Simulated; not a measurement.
# I8Ta2Li2, PBE: a self-consistent calculation at fixed positions

Program: an electronic-structure code (development build), plane waves with its own PAW datasets. The cell is a slab in vacuum. It was generated, and needn't be a real material.

## Input

Lengths are in Å, energies in eV and positions fractional. Keys for the starting density, mixing and convergence are left out.

```yaml
crystal:
  lattice:
    - [13.830843, 0.0, 0.0]
    - [-0.096514, -4.168128, 0.0]
    - [0.0, 0.0, 14.3642]
  atoms:
    - { symbol: I, position: [0.067883, 0.986983, 0.091241] }
    - { symbol: I, position: [0.244612, 0.501035, 0.25917] }
    - { symbol: I, position: [0.740872, 0.018682, 0.255786] }
    - { symbol: I, position: [0.569337, 0.507347, 0.092393] }
    - { symbol: Ta, position: [0.904557, 0.008428, 0.173007] }
    - { symbol: Ta, position: [0.408092, 0.512374, 0.171627] }
    - { symbol: I, position: [0.975087, 0.324322, 0.303389] }
    - { symbol: I, position: [0.334806, 0.825617, 0.045081] }
    - { symbol: I, position: [0.837845, 0.660165, 0.045442] }
    - { symbol: I, position: [0.473287, 0.154476, 0.301973] }
    - { symbol: Li, position: [0.787612, 0.485569, 0.39074] }
    - { symbol: Li, position: [0.291684, 0.991108, 0.386881] }
kpoints:
  mp_grid: { grid: [2, 4, 1], shift: [0.5, 0.0, 0.0] }
magnetization:
  spin_polarized: false
scf:
  occupations: { method: fermi_dirac }
  lower_state_search: "off"
hamiltonian:
  pseudopotentials: { kind: paw }
  xc: pbe
basis:
  ecutwfc: 420
```

## Result

- Free energy: -80376.6691 eV per cell, -6698.0558 eV per atom (its zero depends on the PAW datasets)
- Energy extrapolated to zero smearing: -80376.4194 eV per cell
- Valence electrons: 168
- k-points at the start of the run: 4
- Spin: not polarised

Electrons near each atom are the smooth valence density's integral over a sphere (radii in Å: I 1.40, Ta 1.40, Li 1.40). The spheres may overlap, only waves up to 11 Å⁻¹ are summed, and the values aren't ionic charges.

| Atom | Electrons |
|---|---|
| I 1 | 15.19 |
| I 2 | 15.22 |
| I 3 | 15.22 |
| I 4 | 15.21 |
| Ta 5 | 11.45 |
| Ta 6 | 11.43 |
| I 7 | 15.24 |
| I 8 | 15.21 |
| I 9 | 15.20 |
| I 10 | 15.20 |
| Li 11 | 2.36 |
| Li 12 | 2.41 |

Long-wave Fourier components of the smooth valence density, as its integral over the cell times exp(-iG·r), in electrons:

| h k l | d, Å | Re | Im |
|---|---|---|---|
| 0 0 1 | 14.364 | 54.9 | -118 |
| 1 0 0 | 13.827 | -0.22 | 0.03 |
| 1 0 1 | 9.962 | 0.21 | 0.79 |
| 1 0 -1 | 9.962 | 0.02 | -0.22 |
| 0 0 2 | 7.182 | -28.4 | -36.4 |
| 2 0 0 | 6.914 | 8.56 | 33.6 |
| 1 0 2 | 6.374 | 1.80 | 0.09 |
| 1 0 -2 | 6.374 | -0.09 | -0.34 |
| 2 0 1 | 6.230 | 22.6 | 2.57 |
| 2 0 -1 | 6.230 | -18.2 | 19.1 |
| 2 0 2 | 4.981 | 0.15 | -8.38 |
| 2 0 -2 | 4.981 | -2.96 | 3.88 |
| 0 0 3 | 4.788 | 23.5 | -7.33 |
| 3 0 0 | 4.609 | 1.05 | 0.33 |

This state isn't known to be the ground state.
